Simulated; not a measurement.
# NdAg2O4P, PBE: a self-consistent calculation at fixed positions

Program: an electronic-structure code (development build), plane waves with its own PAW datasets. The cell is a known structure type with other elements put in, then strained and with its atoms displaced. It was generated, and needn't be a real material.

## Input

Lengths are in Å, energies in eV and positions fractional. Keys for the starting density, mixing and convergence are left out.

```yaml
crystal:
  lattice:
    - [3.714447, 0.027526, 0.030759]
    - [0.027526, 3.526899, -0.040567]
    - [0.072201, -0.095223, 8.496809]
  atoms:
    - { symbol: Nd, position: [0.000604, 0.005482, 0.999598] }
    - { symbol: Ag, position: [0.488823, 0.510574, 0.722916] }
    - { symbol: Ag, position: [0.493428, 0.501329, 0.274854] }
    - { symbol: O, position: [0.491816, 0.011766, 0.841166] }
    - { symbol: O, position: [0.008273, 0.507813, 0.845625] }
    - { symbol: O, position: [0.506379, 0.998817, 0.160577] }
    - { symbol: O, position: [0.008832, 0.502891, 0.162015] }
    - { symbol: P, position: [0.009394, 0.000857, 0.496734] }
kpoints:
  mp_grid: { grid: [5, 5, 2], shift: [0.5, 0.5, 0.5] }
magnetization:
  spin_polarized: false
scf:
  occupations: { method: fermi_dirac }
  lower_state_search: "off"
hamiltonian:
  pseudopotentials: { kind: paw }
  xc: pbe
basis:
  ecutwfc: 420
```

## Result

- Free energy: -25530.4783 eV per cell, -3191.3098 eV per atom (its zero depends on the PAW datasets)
- Energy extrapolated to zero smearing: -25530.2502 eV per cell
- Valence electrons: 81
- k-points at the start of the run: 25
- Spin: not polarised

Electrons near each atom are the smooth valence density's integral over a sphere (radii in Å: Nd 1.40, Ag 1.40, O 0.95, P 1.39). The spheres may overlap, only waves up to 11 Å⁻¹ are summed, and the values aren't ionic charges.

| Atom | Electrons |
|---|---|
| Nd 1 | 11.95 |
| Ag 2 | 18.31 |
| Ag 3 | 18.38 |
| O 4 | 5.69 |
| O 5 | 5.69 |
| O 6 | 5.70 |
| O 7 | 5.68 |
| P 8 | 3.82 |

Long-wave Fourier components of the smooth valence density, as its integral over the cell times exp(-iG·r), in electrons:

| h k l | d, Å | Re | Im |
|---|---|---|---|
| 0 0 1 | 8.494 | 14.8 | -0.28 |
| 0 0 2 | 4.247 | -25.2 | 0.01 |
| 1 0 0 | 3.714 | -17.8 | -2.36 |
| 0 1 0 | 3.526 | -17.6 | 0.76 |
| 1 0 1 | 3.424 | 10.8 | -0.03 |
| 1 0 -1 | 3.382 | 9.23 | 0.12 |
| 0 1 -1 | 3.283 | 10.2 | -0.52 |
| 0 1 1 | 3.230 | 8.96 | -0.29 |
| 0 0 3 | 2.831 | -1.02 | 0.94 |
| 1 0 2 | 2.820 | 30.4 | 1.87 |
| 1 0 -2 | 2.772 | 29.5 | 0.81 |
| 0 1 -2 | 2.744 | 28.7 | -1.28 |
| 0 1 2 | 2.683 | 28.8 | -0.76 |
| 1 1 0 | 2.577 | 12.5 | 1.06 |

This state isn't known to be the ground state.
